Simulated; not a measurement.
# Ge4Zr4S4, a composed functional: a self-consistent calculation at fixed positions

Program: an electronic-structure code (development build), plane waves with its own PAW datasets. The cell is a slab in vacuum. It was generated, and needn't be a real material.

## Input

Lengths are in Å, energies in eV and positions fractional. Keys for the starting density, mixing and convergence are left out.

```yaml
crystal:
  lattice:
    - [3.561519, 0.0, 0.0]
    - [-0.004473, -8.145016, 0.0]
    - [0.0, 0.0, 22.96357613]
  atoms:
    - { symbol: Ge, position: [0.017665, 0.972469, 0.46679502] }
    - { symbol: Ge, position: [0.934958, 0.014245, 0.62984859] }
    - { symbol: Ge, position: [0.494879, 0.000551, 0.37015141] }
    - { symbol: Ge, position: [0.520108, 0.993128, 0.55530171] }
    - { symbol: Zr, position: [0.037838, 0.253782, 0.37340181] }
    - { symbol: Zr, position: [0.039519, 0.243411, 0.55605273] }
    - { symbol: Zr, position: [0.537945, 0.728329, 0.46007049] }
    - { symbol: Zr, position: [0.539823, 0.7717, 0.62485359] }
    - { symbol: S, position: [0.022981, 0.654983, 0.38421817] }
    - { symbol: S, position: [0.975051, 0.607979, 0.53643128] }
    - { symbol: S, position: [0.553492, 0.36656, 0.46368624] }
    - { symbol: S, position: [0.555502, 0.385314, 0.62658388] }
kpoints:
  mp_grid: { grid: [5, 3, 1], shift: [0.0, 0.5, 0.0] }
magnetization:
  spin_polarized: false
scf:
  occupations: { method: fermi_dirac }
  lower_state_search: "off"
hamiltonian:
  pseudopotentials: { kind: paw }
  xc: { exchange: rpbe, correlation: pbe }
efield:
  axis: 3
  dipole_correction: true
basis:
  ecutwfc: 420
```

## Result

- Free energy: -37591.5951 eV per cell, -3132.6329 eV per atom (its zero depends on the PAW datasets)
- Energy extrapolated to zero smearing: -37591.4805 eV per cell
- Valence electrons: 128
- k-points at the start of the run: 8
- Spin: not polarised

Electrons near each atom are the smooth valence density's integral over a sphere (radii in Å: Ge 1.40, Zr 1.40, S 1.32). The spheres may overlap, only waves up to 11 Å⁻¹ are summed, and the values aren't ionic charges.

| Atom | Electrons |
|---|---|
| Ge 1 | 13.04 |
| Ge 2 | 13.36 |
| Ge 3 | 12.80 |
| Ge 4 | 13.54 |
| Zr 5 | 9.86 |
| Zr 6 | 10.05 |
| Zr 7 | 10.13 |
| Zr 8 | 10.12 |
| S 9 | 5.29 |
| S 10 | 5.31 |
| S 11 | 5.23 |
| S 12 | 5.23 |

Long-wave Fourier components of the smooth valence density, as the integral over the cell of the density times exp(-iG·r), in electrons:

| h k l | d, Å | Re | Im |
|---|---|---|---|
| 0 0 1 | 22.964 | -105 | 3.21 |
| 0 0 2 | 11.482 | 50.3 | -5.13 |
| 0 1 0 | 8.145 | 37.7 | 1.71 |
| 0 1 1 | 7.676 | -33.5 | 0.01 |
| 0 1 -1 | 7.676 | -26.7 | -4.78 |
| 0 0 3 | 7.654 | 3.80 | 5.14 |
| 0 1 2 | 6.643 | 14.3 | -0.48 |
| 0 1 -2 | 6.643 | 9.61 | 8.19 |
| 0 0 4 | 5.741 | -30.3 | -3.49 |
| 0 1 3 | 5.578 | 9.56 | 0.31 |
| 0 1 -3 | 5.578 | 1.61 | -10.2 |
| 0 1 4 | 4.692 | -25.7 | 0.16 |
| 0 1 -4 | 4.692 | -0.71 | 9.61 |
| 0 0 5 | 4.593 | 24.1 | 0.86 |

This state isn't known to be the ground state.
